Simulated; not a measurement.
# N2Au2Ca6, r2SCAN: a self-consistent calculation at fixed positions

Program: an electronic-structure code (development build), plane waves with its own PAW datasets. The cell is a slab in vacuum. It was generated, and needn't be a real material.

## Input

Lengths are in Å, energies in eV and positions fractional. Keys for the starting density, mixing and convergence are left out.

```yaml
crystal:
  lattice:
    - [4.819271, 0.0, 0.0]
    - [-0.009874, -4.803868, 0.0]
    - [0.0, 0.0, 24.18216764]
  atoms:
    - { symbol: "N", position: [0.514439, 0.500064, 0.45180335] }
    - { symbol: "N", position: [0.508317, 0.474654, 0.64789843] }
    - { symbol: Au, position: [0.994918, 0.004364, 0.35404247] }
    - { symbol: Au, position: [0.020852, 0.987195, 0.54714834] }
    - { symbol: Ca, position: [0.518453, 0.505009, 0.35149868] }
    - { symbol: Ca, position: [0.473208, 0.505762, 0.5465063] }
    - { symbol: Ca, position: [0.499792, 0.972759, 0.44884198] }
    - { symbol: Ca, position: [0.497059, 0.985484, 0.64220362] }
    - { symbol: Ca, position: [0.990068, 0.502815, 0.45059236] }
    - { symbol: Ca, position: [0.984368, 0.496639, 0.64850132] }
kpoints:
  mp_grid: { grid: [4, 4, 1], shift: [0.0, 0.5, 0.0] }
magnetization:
  spin_polarized: false
scf:
  occupations: { method: fermi_dirac }
  lower_state_search: "off"
hamiltonian:
  pseudopotentials: { kind: paw }
  xc: r2scan
efield:
  axis: 3
  dipole_correction: true
  amplitude: -0.266
basis:
  ecutwfc: 500
```

## Result

- Free energy: -38032.8507 eV per cell, -3803.2851 eV per atom (its zero depends on the PAW datasets)
- Energy extrapolated to zero smearing: -38032.7477 eV per cell
- Valence electrons: 108
- k-points at the start of the run: 8
- Spin: not polarised

Electrons near each atom are the smooth valence density's integral over a sphere (radii in Å: N 1.02, Au 1.40, Ca 1.40). The spheres may overlap, only waves up to 11 Å⁻¹ are summed, and the values aren't ionic charges.

| Atom | Electrons |
|---|---|
| N 1 | 4.85 |
| N 2 | 4.73 |
| Au 3 | 17.77 |
| Au 4 | 17.81 |
| Ca 5 | 8.39 |
| Ca 6 | 8.57 |
| Ca 7 | 8.56 |
| Ca 8 | 8.52 |
| Ca 9 | 8.55 |
| Ca 10 | 8.51 |

Long-wave Fourier components of the smooth valence density, as the integral over the cell of the density times exp(-iG·r), in electrons:

| h k l | d, Å | Re | Im |
|---|---|---|---|
| 0 0 1 | 24.182 | -83.5 | -2.48 |
| 0 0 2 | 12.091 | 29.0 | 2.22 |
| 0 0 3 | 8.061 | 15.5 | 1.17 |
| 0 0 4 | 6.045 | -23.7 | -5.27 |
| 0 0 5 | 4.836 | 2.72 | 7.01 |
| 1 0 0 | 4.819 | 7.05 | -0.23 |
| 0 1 0 | 4.804 | 6.85 | 2.54 |
| 1 0 1 | 4.726 | -3.77 | -5.35 |
| 1 0 -1 | 4.726 | -7.03 | 7.37 |
| 0 1 1 | 4.712 | -5.57 | -9.27 |
| 0 1 -1 | 4.712 | -5.67 | 4.11 |
| 1 0 2 | 4.477 | -0.99 | 2.65 |
| 1 0 -2 | 4.477 | 4.58 | -7.86 |
| 0 1 2 | 4.464 | 2.56 | 7.56 |

This state isn't known to be the ground state.
